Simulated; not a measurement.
# ZnSc, PBE: a self-consistent calculation at fixed positions

Program: an electronic-structure code (development build), plane waves with its own PAW datasets. The cell matches entry 1527719 of the Crystallography Open Database, at 1.004 times its volume per atom.

## Input

Lengths are in Å, energies in eV and positions fractional. Keys for the starting density, mixing and convergence are left out.

```yaml
crystal:
  lattice:
    - [3.354743, 0.0, 0.0]
    - [0.0, 3.354743, 0.0]
    - [0.0, 0.0, 3.354743]
  atoms:
    - { symbol: Zn, position: [0.5, 0.5, 0.5] }
    - { symbol: Sc, position: [0.0, 0.0, 0.0] }
kpoints:
  mp_grid: { grid: [5, 5, 5], shift: [0.0, 0.0, 0.0] }
magnetization:
  spin_polarized: false
scf:
  occupations: { method: fermi_dirac }
  lower_state_search: "off"
hamiltonian:
  pseudopotentials: { kind: paw }
  xc: pbe
basis:
  ecutwfc: 420
```

## Result

- Free energy: -5455.6254 eV per cell, -2727.8127 eV per atom (its zero depends on the PAW datasets)
- Energy extrapolated to zero smearing: -5455.5889 eV per cell
- Valence electrons: 23
- k-points at the start of the run: 10
- Spin: not polarised

Electrons near each atom are the smooth valence density's integral over a sphere (radii in Å: Zn 1.40, Sc 1.40). The spheres may overlap, only waves up to 11 Å⁻¹ are summed, and the values aren't ionic charges.

| Atom | Electrons |
|---|---|
| Zn 1 | 11.32 |
| Sc 2 | 9.51 |

Long-wave Fourier components of the smooth valence density, as its integral over the cell times exp(-iG·r), in electrons:

| h k l | d, Å | Re | Im |
|---|---|---|---|
| 0 0 1 | 3.355 | -2.09 | 0.00 |
| 0 1 0 | 3.355 | -2.09 | 0.00 |
| 1 0 0 | 3.355 | -2.09 | 0.00 |
| 0 1 1 | 2.372 | 12.2 | 0.00 |
| 0 1 -1 | 2.372 | 12.2 | 0.00 |
| 1 0 1 | 2.372 | 12.2 | 0.00 |
| 1 0 -1 | 2.372 | 12.2 | 0.00 |
| 1 1 0 | 2.372 | 12.2 | 0.00 |
| 1 -1 0 | 2.372 | 12.2 | 0.00 |
| 1 1 1 | 1.937 | -2.18 | 0.00 |
| 1 1 -1 | 1.937 | -2.18 | 0.00 |
| 1 -1 1 | 1.937 | -2.18 | 0.00 |
| 1 -1 -1 | 1.937 | -2.18 | 0.00 |
| 0 0 2 | 1.677 | 8.52 | 0.00 |

This state isn't known to be the ground state.
